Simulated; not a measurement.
# FeC2S4, B3LYP5: a self-consistent calculation at fixed positions

Program: an electronic-structure code (development build), plane waves with its own PAW datasets. The cell is a known structure type with other elements put in, then strained and with its atoms displaced. It was generated, and needn't be a real material.

## Input

Lengths are in Å, energies in eV and positions fractional. Keys for the starting density, mixing and convergence are left out.

```yaml
crystal:
  lattice:
    - [3.6167, -0.015904, 0.008356]
    - [-1.822123, 3.031786, 0.000919]
    - [0.027569, 0.019417, 11.364807]
  atoms:
    - { symbol: Fe, position: [0.016187, 0.05326, 0.498041] }
    - { symbol: C, position: [0.292319, 0.662749, 0.21496] }
    - { symbol: C, position: [0.672304, 0.321995, 0.805943] }
    - { symbol: S, position: [0.305738, 0.690183, 0.860017] }
    - { symbol: S, position: [0.629303, 0.314973, 0.115244] }
    - { symbol: S, position: [0.395127, 0.720206, 0.401976] }
    - { symbol: S, position: [0.704373, 0.395176, 0.612536] }
kpoints:
  mp_grid: { grid: [4, 4, 1], shift: [0, 0, 0] }
magnetization:
  spin_polarized: false
scf:
  occupations: { method: fermi_dirac }
hamiltonian:
  pseudopotentials: { kind: paw }
  xc: b3lyp5
basis:
  ecutwfc: 420
```

## Result

The hybrid ran on the mesh above. Its free energy and density were then corrected to a 6×6×2 mesh, by adding the change that a BLYP run showed between the two meshes.

- Free energy: -8597.7523 eV per cell, -1228.2503 eV per atom (its zero depends on the PAW datasets)
- Valence electrons: 48
- k-points at the start of the run: 10
- Spin: not polarised

Electrons near each atom are the smooth valence density's integral over a sphere (radii in Å: Fe 1.40, C 1.06, S 1.32). The spheres may overlap, only waves up to 11 Å⁻¹ are summed, and the values aren't ionic charges.

| Atom | Electrons |
|---|---|
| Fe 1 | 15.88 |
| C 2 | 3.12 |
| C 3 | 3.34 |
| S 4 | 5.19 |
| S 5 | 4.93 |
| S 6 | 5.41 |
| S 7 | 5.29 |

Long-wave Fourier components of the smooth valence density, as its integral over the cell times exp(-iG·r), in electrons:

| h k l | d, Å | Re | Im |
|---|---|---|---|
| 0 0 1 | 11.365 | -14.5 | 0.70 |
| 0 0 2 | 5.682 | 10.9 | 0.80 |
| 0 0 3 | 3.788 | -18.8 | -1.23 |
| 1 -1 0 | 3.116 | 3.22 | 1.70 |
| 1 0 0 | 3.092 | 4.27 | -1.02 |
| 0 1 0 | 3.024 | 4.20 | -2.91 |
| 1 -1 1 | 3.007 | -8.96 | -4.24 |
| 1 -1 -1 | 3.003 | -15.5 | -3.03 |
| 1 0 1 | 2.988 | -14.8 | 1.18 |
| 1 0 -1 | 2.979 | -8.27 | 0.04 |
| 0 1 1 | 2.925 | -8.13 | 1.41 |
| 0 1 -1 | 2.920 | -13.2 | 3.45 |
| 0 0 4 | 2.841 | 4.26 | -0.46 |
| 1 -1 2 | 2.735 | 6.75 | 1.52 |

This state isn't known to be the ground state.
